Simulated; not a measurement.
# Se3SSb2Tl2, a composed functional: a self-consistent calculation at fixed positions

Program: an electronic-structure code (development build), plane waves with its own PAW datasets. The cell is a crystal's, with a point defect. It was generated, and needn't be a real material.

## Input

Lengths are in Å, energies in eV and positions fractional. Keys for the starting density, mixing and convergence are left out.

```yaml
crystal:
  lattice:
    - [4.297634, 0.080922, 0.03307]
    - [0.087117, 4.379836, 0.007216]
    - [0.094937, 0.019244, 12.525762]
  atoms:
    - { symbol: Se, position: [0.996694, 0.487924, 0.277749] }
    - { symbol: S, position: [0.539758, 0.503852, 0.768238] }
    - { symbol: Se, position: [0.016251, 0.500526, 0.726221] }
    - { symbol: Se, position: [0.513415, 0.445626, 0.230379] }
    - { symbol: Sb, position: [0.011639, 0.019011, 0.000794] }
    - { symbol: Sb, position: [0.519114, 0.011387, 0.508574] }
    - { symbol: Tl, position: [0.490464, 0.489072, 0.010724] }
    - { symbol: Tl, position: [0.96575, 0.523926, 0.50716] }
kpoints:
  mp_grid: { grid: [4, 4, 2], shift: [0.5, 0.0, 0.5] }
magnetization:
  spin_polarized: false
scf:
  occupations: { method: fermi_dirac, width: 0.0182 }
  lower_state_search: "off"
hamiltonian:
  pseudopotentials: { kind: paw }
  xc: { exchange: r2scan, correlation: pbesol }
basis:
  ecutwfc: 500
```

## Result

- Free energy: -53317.9534 eV per cell, -6664.7442 eV per atom (its zero depends on the PAW datasets)
- Energy extrapolated to zero smearing: -53317.9460 eV per cell
- Valence electrons: 110
- k-points at the start of the run: 16
- Spin: not polarised

Electrons near each atom are the smooth valence density's integral over a sphere (radii in Å: Se 1.40, S 1.32, Sb 1.40, Tl 1.40). The spheres may overlap, only waves up to 11 Å⁻¹ are summed, and the values aren't ionic charges.

| Atom | Electrons |
|---|---|
| Se 1 | 15.28 |
| S 2 | 5.45 |
| Se 3 | 15.22 |
| Se 4 | 15.31 |
| Sb 5 | 12.97 |
| Sb 6 | 12.99 |
| Tl 7 | 11.25 |
| Tl 8 | 11.27 |

Long-wave Fourier components of the smooth valence density, as its integral over the cell times exp(-iG·r), in electrons:

| h k l | d, Å | Re | Im |
|---|---|---|---|
| 0 0 1 | 12.525 | -2.44 | -9.26 |
| 0 0 2 | 6.262 | 1.42 | -5.66 |
| 0 1 0 | 4.377 | -38.2 | -6.62 |
| 1 0 0 | 4.295 | 8.92 | 2.96 |
| 0 0 3 | 4.175 | 6.02 | 8.85 |
| 0 1 1 | 4.136 | -3.31 | 5.94 |
| 0 1 -1 | 4.129 | 7.48 | -11.6 |
| 1 0 1 | 4.082 | -0.59 | 5.05 |
| 1 0 -1 | 4.044 | -3.50 | -13.3 |
| 0 1 2 | 3.592 | 40.0 | 5.44 |
| 0 1 -2 | 3.583 | 41.5 | 1.28 |
| 1 0 2 | 3.567 | -8.09 | 5.02 |
| 1 0 -2 | 3.517 | -7.72 | -3.26 |
| 0 0 4 | 3.131 | 62.0 | -2.19 |

This state isn't known to be the ground state.
